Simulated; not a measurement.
# Rb2ScF6Na, r2SCAN: a self-consistent calculation at fixed positions

Program: an electronic-structure code (development build), plane waves with its own PAW datasets. The cell is a known structure type with other elements put in, then strained and with its atoms displaced. It was generated, and needn't be a real material.

## Input

Lengths are in Å, energies in eV and positions fractional. Keys for the starting density, mixing and convergence are left out.

```yaml
crystal:
  lattice:
    - [0.160502, 4.175283, 4.389929]
    - [4.561076, 0.116589, 4.433842]
    - [4.701251, 4.359371, -0.023586]
  atoms:
    - { symbol: Rb, position: [0.232456, 0.242975, 0.266271] }
    - { symbol: Rb, position: [0.746048, 0.757708, 0.750397] }
    - { symbol: Sc, position: [0.999515, 0.997722, 0.00545] }
    - { symbol: F, position: [0.765331, 0.232629, 0.234318] }
    - { symbol: F, position: [0.240692, 0.776048, 0.229288] }
    - { symbol: F, position: [0.247115, 0.763391, 0.765293] }
    - { symbol: F, position: [0.769425, 0.236422, 0.762976] }
    - { symbol: F, position: [0.235396, 0.242825, 0.756588] }
    - { symbol: F, position: [0.763092, 0.761154, 0.227051] }
    - { symbol: Na, position: [0.501181, 0.498745, 0.509234] }
kpoints:
  mp_grid: { grid: [4, 4, 4], shift: [0.5, 0.5, 0.5] }
magnetization:
  spin_polarized: false
scf:
  occupations: { method: gaussian, width: 0.0216 }
  lower_state_search: "off"
hamiltonian:
  pseudopotentials: { kind: paw }
  xc: r2scan
basis:
  ecutwfc: 500
```

## Result

- Free energy: -15061.8543 eV per cell, -1506.1854 eV per atom (its zero depends on the PAW datasets)
- Energy extrapolated to zero smearing: -15061.8543 eV per cell
- Valence electrons: 80
- k-points at the start of the run: 32
- Spin: not polarised

Electrons near each atom are the smooth valence density's integral over a sphere (radii in Å: Rb 1.40, Sc 1.40, F 0.96, Na 1.40). The spheres may overlap, only waves up to 11 Å⁻¹ are summed, and the values aren't ionic charges.

| Atom | Electrons |
|---|---|
| Rb 1 | 7.45 |
| Rb 2 | 7.45 |
| Sc 3 | 9.91 |
| F 4 | 6.72 |
| F 5 | 6.75 |
| F 6 | 6.72 |
| F 7 | 6.75 |
| F 8 | 6.73 |
| F 9 | 6.73 |
| Na 10 | 8.39 |

Long-wave Fourier components of the smooth valence density, as its integral over the cell times exp(-iG·r), in electrons:

| h k l | d, Å | Re | Im |
|---|---|---|---|
| 0 0 1 | 5.202 | 3.94 | 0.33 |
| 1 1 1 | 5.161 | 3.59 | 0.24 |
| 0 1 0 | 4.982 | 4.85 | -0.01 |
| 1 0 0 | 4.914 | 4.18 | 0.05 |
| 0 1 1 | 4.543 | 16.5 | 0.27 |
| 1 1 0 | 4.423 | 16.4 | -1.80 |
| 1 0 1 | 4.201 | 16.4 | -0.57 |
| 1 1 2 | 3.196 | 11.2 | 0.14 |
| 1 2 1 | 3.178 | 11.1 | -1.46 |
| 1 0 -1 | 3.161 | 10.9 | 1.99 |
| 0 1 -1 | 3.071 | 10.8 | 2.72 |
| 2 1 1 | 3.022 | 10.4 | -0.24 |
| 1 -1 0 | 2.984 | 10.5 | 1.08 |
| 0 1 2 | 2.768 | -0.99 | 0.43 |

This state isn't known to be the ground state.
